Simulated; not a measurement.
# As2Cd2Ca, revPBE: a self-consistent calculation at fixed positions

Program: an electronic-structure code (development build), plane waves with its own PAW datasets. The cell matches entry 7221220 of the Crystallography Open Database, at 1.047 times its volume per atom.

## Input

Lengths are in Å, energies in eV and positions fractional. Keys for the starting density, mixing and convergence are left out.

```yaml
crystal:
  lattice:
    - [4.459267, 0.0, 0.0]
    - [-2.229633, 3.861841, 0.0]
    - [0.0, 0.0, 7.29569]
  atoms:
    - { symbol: As, position: [0.3333, 0.6667, 0.2382] }
    - { symbol: As, position: [0.6667, 0.3333, 0.7618] }
    - { symbol: Cd, position: [0.3333, 0.6667, 0.6331] }
    - { symbol: Cd, position: [0.6667, 0.3333, 0.3669] }
    - { symbol: Ca, position: [0.0, 0.0, 0.0] }
kpoints:
  mp_grid: { grid: [5, 5, 3], shift: [0.0, 0.0, 0.0] }
magnetization:
  spin_polarized: false
scf:
  occupations: { method: fermi_dirac }
  lower_state_search: "off"
hamiltonian:
  pseudopotentials: { kind: paw }
  xc: revpbe
basis:
  ecutwfc: 420
```

## Result

- Free energy: -28064.1634 eV per cell, -5612.8327 eV per atom (its zero depends on the PAW datasets)
- Energy extrapolated to zero smearing: -28064.1607 eV per cell
- Valence electrons: 80
- k-points at the start of the run: 24
- Spin: not polarised

Electrons near each atom are the smooth valence density's integral over a sphere (radii in Å: As 1.40, Cd 1.40, Ca 1.40). The spheres may overlap, only waves up to 11 Å⁻¹ are summed, and the values aren't ionic charges.

| Atom | Electrons |
|---|---|
| As 1 | 14.10 |
| As 2 | 14.10 |
| Cd 3 | 18.72 |
| Cd 4 | 18.72 |
| Ca 5 | 8.39 |

Long-wave Fourier components of the smooth valence density, as its integral over the cell times exp(-iG·r), in electrons:

| h k l | d, Å | Re | Im |
|---|---|---|---|
| 0 0 1 | 7.296 | -14.0 | 0.00 |
| 0 1 0 | 3.862 | -20.5 | 0.00 |
| 1 0 0 | 3.862 | -20.5 | 0.00 |
| 1 -1 0 | 3.862 | -20.5 | 0.00 |
| 0 0 2 | 3.648 | -19.0 | 0.00 |
| 0 1 1 | 3.413 | 15.3 | 0.00 |
| 0 1 -1 | 3.413 | 14.9 | 0.00 |
| 1 0 1 | 3.413 | 14.9 | 0.00 |
| 1 0 -1 | 3.413 | 15.3 | 0.00 |
| 1 -1 1 | 3.413 | 15.3 | 0.00 |
| 1 -1 -1 | 3.413 | 14.9 | 0.00 |
| 0 1 2 | 2.652 | 38.9 | 0.00 |
| 0 1 -2 | 2.652 | -8.17 | 0.00 |
| 1 0 2 | 2.652 | -8.17 | 0.00 |

This state isn't known to be the ground state.
